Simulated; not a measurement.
# AgSm, PBE: a self-consistent calculation at fixed positions

Program: an electronic-structure code (development build), plane waves with its own PAW datasets. The cell is strained, with displaced atoms. It was generated, and needn't be a real material.

## Input

Lengths are in Å, energies in eV and positions fractional. Keys for the starting density, mixing and convergence are left out.

```yaml
crystal:
  lattice:
    - [3.731852, -0.002683, -0.004157]
    - [-0.002683, 3.722871, 0.004392]
    - [-0.004157, 0.004392, 3.732637]
  atoms:
    - { symbol: Ag, position: [0.980491, 0.005054, 0.035943] }
    - { symbol: Sm, position: [0.48325, 0.451883, 0.525535] }
kpoints:
  mp_grid: { grid: [5, 5, 5], shift: [0.5, 0.5, 0.5] }
magnetization:
  spin_polarized: true
scf:
  occupations: { method: fermi_dirac }
hamiltonian:
  pseudopotentials: { kind: paw }
  xc: pbe
basis:
  ecutwfc: 420
```

## Result

- Free energy: -15835.7095 eV per cell, -7917.8547 eV per atom (its zero depends on the PAW datasets)
- Energy extrapolated to zero smearing: -15835.5892 eV per cell
- Valence electrons: 35
- k-points at the start of the run: 63
- Spin: collinear
- Total spin moment of the cell: about 6.1 μB

Electrons near each atom are the smooth valence density's integral over a sphere (radii in Å: Ag 1.40, Sm 1.40). The spheres may overlap, only waves up to 11 Å⁻¹ are summed, and the values aren't ionic charges. The spin moments are the program's own, from other spheres that don't overlap.

| Atom | Electrons | Spin moment, μB |
|---|---|---|
| Ag 1 | 18.09 | 0.04 |
| Sm 2 | 13.75 | 5.70 |

Long-wave Fourier components of the smooth valence density, as its integral over the cell times exp(-iG·r), in electrons:

| h k l | d, Å | Re | Im |
|---|---|---|---|
| 0 0 1 | 3.733 | 3.80 | -1.58 |
| 1 0 0 | 3.732 | 3.98 | 0.67 |
| 0 1 0 | 3.723 | 4.49 | -3.58 |
| 1 0 -1 | 2.642 | 18.1 | 5.89 |
| 0 1 1 | 2.639 | 18.6 | -1.82 |
| 1 -1 0 | 2.638 | 18.7 | 0.25 |
| 1 0 1 | 2.636 | 18.9 | -1.59 |
| 1 1 0 | 2.634 | 18.3 | 4.05 |
| 0 1 -1 | 2.633 | 18.0 | 5.59 |
| 1 -1 -1 | 2.157 | 2.52 | 3.61 |
| 1 1 1 | 2.152 | 3.26 | -2.68 |
| 1 1 -1 | 2.152 | 3.64 | -0.36 |
| 1 -1 1 | 2.151 | 3.51 | 1.43 |
| 0 0 2 | 1.866 | 11.1 | -4.73 |

This state isn't known to be the ground state. An open f shell has many self-consistent states, and a run often ends in a higher one.
